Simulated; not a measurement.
# DyFe2Pb2, PBE +U: a self-consistent calculation at fixed positions

Program: an electronic-structure code (development build), plane waves with its own PAW datasets. The cell is a known structure type with other elements put in, at an estimated volume. It was generated, and needn't be a real material.

## Input

Lengths are in Å, energies in eV and positions fractional. Keys for the starting density, mixing and convergence are left out.

```yaml
crystal:
  lattice:
    - [0.0, 4.34774816, 0.0]
    - [4.34774816, 0.0, 0.0]
    - [2.17387408, 2.17387408, -5.80252918]
  atoms:
    - { symbol: Dy, position: [0.0, 0.0, 0.0], spin: 5.0 }
    - { symbol: Fe, position: [0.75, 0.25, 0.5], spin: -4.0 }
    - { symbol: Fe, position: [0.25, 0.75, 0.5], spin: 4.0 }
    - { symbol: Pb, position: [0.375, 0.375, 0.25] }
    - { symbol: Pb, position: [0.625, 0.625, 0.75] }
kpoints:
  mp_grid: { grid: [5, 5, 3], shift: [0.5, 0.5, 0.5] }
magnetization:
  spin_polarized: true
scf:
  occupations: { method: fermi_dirac }
hamiltonian:
  pseudopotentials: { kind: paw }
  xc: pbe
  hubbard:
    projectors: all-electron-ortho-atomic
    sites:
      - { species: Dy, l: f, u_eff: 7.4 }
      - { species: Fe, l: d, u_eff: 2.57 }
basis:
  ecutwfc: 420
```

## Result

- Free energy: -43374.2179 eV per cell, -8674.8436 eV per atom (its zero depends on the PAW datasets)
- Energy extrapolated to zero smearing: -43374.1832 eV per cell
- Valence electrons: 80
- k-points at the start of the run: 38 (the crystal's symmetry wasn't imposed)
- Spin: collinear
- Total spin moment of the cell: about 5.1 μB

Electrons near each atom are the smooth valence density's integral over a sphere (radii in Å: Dy 1.40, Fe 1.40, Pb 1.40). The spheres may overlap, only waves up to 11 Å⁻¹ are summed, and the values aren't ionic charges. The spin moments are the program's own, from other spheres that don't overlap.

| Atom | Electrons | Spin moment, μB |
|---|---|---|
| Dy 1 | 17.59 | 5.12 |
| Fe 2 | 15.49 | -2.73 |
| Fe 3 | 15.50 | 2.70 |
| Pb 4 | 12.37 | 0.00 |
| Pb 5 | 12.37 | -0.01 |

Long-wave Fourier components of the smooth valence density, as its integral over the cell times exp(-iG·r), in electrons:

| h k l | d, Å | Re | Im |
|---|---|---|---|
| 0 0 1 | 5.803 | -11.9 | 0.01 |
| 0 1 0 | 4.071 | 1.14 | 0.00 |
| 0 1 1 | 4.071 | 1.13 | 0.00 |
| 1 0 0 | 4.071 | 1.18 | -0.01 |
| 1 0 1 | 4.071 | 1.21 | 0.00 |
| 1 1 1 | 3.074 | 4.79 | -0.01 |
| 1 -1 0 | 3.074 | 4.79 | -0.01 |
| 0 0 2 | 2.901 | 20.0 | 0.00 |
| 0 1 2 | 2.890 | 22.3 | 0.01 |
| 0 1 -1 | 2.890 | 22.3 | -0.01 |
| 1 0 2 | 2.890 | 22.2 | 0.01 |
| 1 0 -1 | 2.890 | 22.2 | 0.01 |
| 1 1 0 | 2.717 | 33.0 | 0.01 |
| 1 1 2 | 2.717 | 33.0 | 0.00 |

This state isn't known to be the ground state. An open f shell has many self-consistent states, and a run often ends in a higher one.
